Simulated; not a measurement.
# Cd2Se4O10, PBE: a self-consistent calculation at fixed positions

Program: an electronic-structure code (development build), plane waves with its own PAW datasets. The cell is disordered. It was generated, and needn't be a real material.

## Input

Lengths are in Å, energies in eV and positions fractional. Keys for the starting density, mixing and convergence are left out.

```yaml
crystal:
  lattice:
    - [5.935495, -1.267472, -1.800077]
    - [-1.38466, 6.722409, 0.375463]
    - [4.655282, -0.867941, 5.289669]
  atoms:
    - { symbol: Cd, position: [0.745919, 0.623688, 0.825522] }
    - { symbol: Cd, position: [0.467824, 0.577017, 0.334468] }
    - { symbol: Se, position: [0.600058, 0.089041, 0.705174] }
    - { symbol: Se, position: [0.39262, 0.867182, 0.096226] }
    - { symbol: Se, position: [0.82349, 0.404775, 0.385443] }
    - { symbol: Se, position: [0.080264, 0.108323, 0.155198] }
    - { symbol: O, position: [0.388067, 0.345251, 0.692068] }
    - { symbol: O, position: [0.103244, 0.047666, 0.786416] }
    - { symbol: O, position: [0.61449, 0.007783, 0.341501] }
    - { symbol: O, position: [0.917054, 0.281887, 0.974528] }
    - { symbol: O, position: [0.053437, 0.124225, 0.539212] }
    - { symbol: O, position: [0.98696, 0.63687, 0.06336] }
    - { symbol: O, position: [0.546001, 0.26029, 0.059709] }
    - { symbol: O, position: [0.244173, 0.746443, 0.71073] }
    - { symbol: O, position: [0.869079, 0.827862, 0.419543] }
    - { symbol: O, position: [0.139738, 0.774032, 0.473007] }
kpoints:
  mp_grid: { grid: [4, 3, 3], shift: [0.0, 0.0, 0.5] }
magnetization:
  spin_polarized: false
scf:
  occupations: { method: fermi_dirac }
  lower_state_search: "off"
hamiltonian:
  pseudopotentials: { kind: paw }
  xc: pbe
basis:
  ecutwfc: 420
```

## Result

- Free energy: -44019.1507 eV per cell, -2751.1969 eV per atom (its zero depends on the PAW datasets)
- Energy extrapolated to zero smearing: -44018.9126 eV per cell
- Valence electrons: 164
- k-points at the start of the run: 19
- Spin: not polarised

Electrons near each atom are the smooth valence density's integral over a sphere (radii in Å: Cd 1.40, Se 1.40, O 0.95). The spheres may overlap, only waves up to 11 Å⁻¹ are summed, and the values aren't ionic charges.

| Atom | Electrons |
|---|---|
| Cd 1 | 18.35 |
| Cd 2 | 18.34 |
| Se 3 | 14.30 |
| Se 4 | 14.46 |
| Se 5 | 14.43 |
| Se 6 | 14.36 |
| O 7 | 5.21 |
| O 8 | 5.16 |
| O 9 | 5.30 |
| O 10 | 5.16 |
| O 11 | 5.18 |
| O 12 | 5.23 |
| O 13 | 5.30 |
| O 14 | 5.23 |
| O 15 | 5.23 |
| O 16 | 5.22 |

Long-wave Fourier components of the smooth valence density, as its integral over the cell times exp(-iG·r), in electrons:

| h k l | d, Å | Re | Im |
|---|---|---|---|
| 0 0 1 | 6.411 | -0.90 | -9.40 |
| 0 1 0 | 6.292 | 2.34 | 5.57 |
| 1 0 0 | 5.359 | -7.52 | 12.9 |
| 1 0 1 | 5.209 | -8.78 | -6.79 |
| 1 -1 1 | 5.069 | 15.1 | -7.24 |
| 1 -1 0 | 5.047 | -0.90 | -10.8 |
| 0 1 -1 | 4.603 | 6.79 | -4.31 |
| 0 1 1 | 4.386 | 9.63 | 5.20 |
| 1 1 0 | 3.516 | 12.9 | -27.6 |
| 1 0 -1 | 3.504 | 11.6 | -4.11 |
| 1 1 1 | 3.424 | -31.2 | -34.3 |
| 1 -1 2 | 3.386 | -12.3 | 10.9 |
| 1 0 2 | 3.379 | -13.9 | -3.93 |
| 1 -1 -1 | 3.366 | -16.8 | -5.38 |

This state isn't known to be the ground state.
